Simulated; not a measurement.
# TbSb, PBE: a self-consistent calculation at fixed positions

Program: an electronic-structure code (development build), plane waves with its own PAW datasets. The cell is strained, with displaced atoms. It was generated, and needn't be a real material.

## Input

Lengths are in Å, energies in eV and positions fractional. Keys for the starting density, mixing and convergence are left out.

```yaml
crystal:
  lattice:
    - [-0.17906, 3.122526, 3.021322]
    - [3.006258, -0.057886, 2.900147]
    - [2.95746, 2.952553, -0.009087]
  atoms:
    - { symbol: Tb, position: [0.456909, 0.522019, 0.516938] }
    - { symbol: Sb, position: [0.036706, 0.001457, 0.958056] }
kpoints:
  mp_grid: { grid: [5, 5, 5], shift: [0.0, 0.5, 0.0] }
magnetization:
  spin_polarized: false
scf:
  occupations: { method: fermi_dirac }
  lower_state_search: "off"
hamiltonian:
  pseudopotentials: { kind: paw }
  xc: pbe
basis:
  ecutwfc: 420
```

## Result

- Free energy: -16424.8015 eV per cell, -8212.4008 eV per atom (its zero depends on the PAW datasets)
- Energy extrapolated to zero smearing: -16424.3931 eV per cell
- Valence electrons: 34
- k-points at the start of the run: 63
- Spin: not polarised

Electrons near each atom are the smooth valence density's integral over a sphere (radii in Å: Tb 1.40, Sb 1.40). The spheres may overlap, only waves up to 11 Å⁻¹ are summed, and the values aren't ionic charges.

| Atom | Electrons |
|---|---|
| Tb 1 | 16.95 |
| Sb 2 | 13.36 |

Long-wave Fourier components of the smooth valence density, as its integral over the cell times exp(-iG·r), in electrons:

| h k l | d, Å | Re | Im |
|---|---|---|---|
| 1 0 0 | 3.682 | -2.71 | -5.98 |
| 0 1 0 | 3.489 | -2.75 | 1.70 |
| 0 0 1 | 3.422 | -3.13 | 3.96 |
| 1 1 1 | 3.408 | -2.85 | -0.10 |
| 0 1 1 | 3.063 | 20.2 | -0.56 |
| 1 0 1 | 3.059 | 20.7 | 2.22 |
| 1 1 0 | 2.962 | 19.9 | -0.59 |
| 1 -1 0 | 2.248 | 14.7 | 2.09 |
| 1 0 -1 | 2.174 | 13.6 | 0.13 |
| 2 1 1 | 2.166 | 14.4 | 1.19 |
| 0 1 -1 | 2.092 | 14.1 | -1.91 |
| 1 1 2 | 2.090 | 14.1 | 1.08 |
| 1 2 1 | 2.087 | 14.2 | -0.83 |
| 1 -1 -1 | 1.908 | -1.51 | -6.15 |

This state isn't known to be the ground state.
